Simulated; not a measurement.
# Nb5Pd4P4, PBE: a self-consistent calculation at fixed positions

Program: an electronic-structure code (development build), plane waves with its own PAW datasets. The cell is strained, with displaced atoms. It was generated, and needn't be a real material.

## Input

Lengths are in Å, energies in eV and positions fractional. Keys for the starting density, mixing and convergence are left out.

```yaml
crystal:
  lattice:
    - [-0.022847, 0.040764, 3.639767]
    - [5.069162, -5.172303, 1.729764]
    - [5.190383, 5.270677, -1.794501]
  atoms:
    - { symbol: Nb, position: [0.981237, 0.005999, 0.9792] }
    - { symbol: Nb, position: [0.39302, 0.905868, 0.680872] }
    - { symbol: Nb, position: [0.342736, 0.325843, 0.907916] }
    - { symbol: Nb, position: [0.548864, 0.089729, 0.307596] }
    - { symbol: Nb, position: [0.628418, 0.683011, 0.043068] }
    - { symbol: Pd, position: [0.193371, 0.283902, 0.554981] }
    - { symbol: Pd, position: [0.401151, 0.490169, 0.31595] }
    - { symbol: Pd, position: [0.902015, 0.701242, 0.497717] }
    - { symbol: Pd, position: [0.649862, 0.533747, 0.735621] }
    - { symbol: P, position: [0.224382, 0.796794, 0.290713] }
    - { symbol: P, position: [0.068886, 0.681031, 0.829913] }
    - { symbol: P, position: [0.742269, 0.187541, 0.693249] }
    - { symbol: P, position: [0.888084, 0.327377, 0.198794] }
kpoints:
  mp_grid: { grid: [5, 3, 3], shift: [0.0, 0.0, 0.0] }
magnetization:
  spin_polarized: false
scf:
  occupations: { method: fermi_dirac }
  lower_state_search: "off"
hamiltonian:
  pseudopotentials: { kind: paw }
  xc: pbe
basis:
  ecutwfc: 420
```

## Result

- Free energy: -53681.3860 eV per cell, -4129.3374 eV per atom (its zero depends on the PAW datasets)
- Energy extrapolated to zero smearing: -53681.2793 eV per cell
- Valence electrons: 157
- k-points at the start of the run: 23
- Spin: not polarised

Electrons near each atom are the smooth valence density's integral over a sphere (radii in Å: Nb 1.40, Pd 1.40, P 1.39). The spheres may overlap, only waves up to 11 Å⁻¹ are summed, and the values aren't ionic charges.

| Atom | Electrons |
|---|---|
| Nb 1 | 11.45 |
| Nb 2 | 11.39 |
| Nb 3 | 11.52 |
| Nb 4 | 11.26 |
| Nb 5 | 11.63 |
| Pd 6 | 17.94 |
| Pd 7 | 17.79 |
| Pd 8 | 17.66 |
| Pd 9 | 18.13 |
| P 10 | 5.03 |
| P 11 | 5.96 |
| P 12 | 5.70 |
| P 13 | 5.05 |

Long-wave Fourier components of the smooth valence density, as its integral over the cell times exp(-iG·r), in electrons:

| h k l | d, Å | Re | Im |
|---|---|---|---|
| 0 0 1 | 7.402 | -16.4 | 10.7 |
| 0 1 0 | 7.261 | -21.4 | 2.45 |
| 0 1 -1 | 5.240 | 9.90 | 2.85 |
| 0 1 1 | 5.129 | 7.87 | -0.94 |
| 0 0 2 | 3.701 | 0.94 | 4.24 |
| 0 2 0 | 3.631 | 0.05 | -6.10 |
| 1 0 0 | 3.462 | -14.6 | -3.66 |
| 1 0 -1 | 3.443 | -0.74 | 3.22 |
| 1 1 0 | 3.416 | -9.25 | 1.79 |
| 1 1 -1 | 3.414 | 0.06 | -1.21 |
| 0 1 -2 | 3.326 | 5.91 | 10.0 |
| 0 2 -1 | 3.288 | 18.4 | 4.81 |
| 0 1 2 | 3.269 | 12.5 | -2.05 |
| 0 2 1 | 3.232 | 4.43 | -3.17 |

This state isn't known to be the ground state.
